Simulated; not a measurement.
# CuAuYb2As4, PBE: a self-consistent calculation at fixed positions

Program: an electronic-structure code (development build), plane waves with its own PAW datasets. The cell is a crystal's, with a point defect. It was generated, and needn't be a real material.

## Input

Lengths are in Å, energies in eV and positions fractional. Keys for the starting density, mixing and convergence are left out.

```yaml
crystal:
  lattice:
    - [3.979603, 0.004717, -0.026531]
    - [0.004717, 3.939232, -0.048242]
    - [-0.06728, -0.122337, 10.122318]
  atoms:
    - { symbol: Cu, position: [0.752197, 0.222428, 0.497923] }
    - { symbol: Au, position: [0.264395, 0.729159, 0.503769] }
    - { symbol: Yb, position: [0.257077, 0.241301, 0.244517] }
    - { symbol: Yb, position: [0.743622, 0.755973, 0.766926] }
    - { symbol: As, position: [0.784354, 0.215848, 0.984825] }
    - { symbol: As, position: [0.258981, 0.722813, 0.003661] }
    - { symbol: As, position: [0.755794, 0.804869, 0.337882] }
    - { symbol: As, position: [0.266364, 0.236878, 0.669577] }
kpoints:
  mp_grid: { grid: [5, 5, 2], shift: [0.0, 0.5, 0.0] }
magnetization:
  spin_polarized: false
scf:
  occupations: { method: fermi_dirac }
  lower_state_search: "off"
hamiltonian:
  pseudopotentials: { kind: paw }
  xc: pbe
basis:
  ecutwfc: 420
```

## Result

- Free energy: -66793.6979 eV per cell, -8349.2122 eV per atom (its zero depends on the PAW datasets)
- Energy extrapolated to zero smearing: -66793.5581 eV per cell
- Valence electrons: 146
- k-points at the start of the run: 26
- Spin: not polarised

Electrons near each atom are the smooth valence density's integral over a sphere (radii in Å: Cu 1.40, Au 1.40, Yb 1.40, As 1.40). The spheres may overlap, only waves up to 11 Å⁻¹ are summed, and the values aren't ionic charges.

| Atom | Electrons |
|---|---|
| Cu 1 | 18.65 |
| Au 2 | 18.01 |
| Yb 3 | 22.04 |
| Yb 4 | 22.06 |
| As 5 | 13.95 |
| As 6 | 13.90 |
| As 7 | 14.29 |
| As 8 | 14.22 |

Long-wave Fourier components of the smooth valence density, as its integral over the cell times exp(-iG·r), in electrons:

| h k l | d, Å | Re | Im |
|---|---|---|---|
| 0 0 1 | 10.119 | -19.2 | 1.45 |
| 0 0 2 | 5.060 | 5.16 | 5.06 |
| 1 0 0 | 3.979 | -1.61 | 1.84 |
| 0 1 0 | 3.938 | 8.11 | -2.37 |
| 1 0 -1 | 3.720 | 20.7 | -0.54 |
| 0 1 -1 | 3.701 | 13.8 | 5.94 |
| 1 0 1 | 3.687 | -14.6 | -2.75 |
| 0 1 1 | 3.640 | -19.3 | 0.85 |
| 0 0 3 | 3.373 | 7.18 | 1.85 |
| 1 0 -2 | 3.148 | 28.6 | 1.83 |
| 0 1 -2 | 3.145 | 16.6 | -4.01 |
| 1 0 2 | 3.108 | -23.3 | 5.16 |
| 0 1 2 | 3.072 | -20.6 | 2.11 |
| 1 1 0 | 2.802 | -5.89 | 7.37 |

This state isn't known to be the ground state.
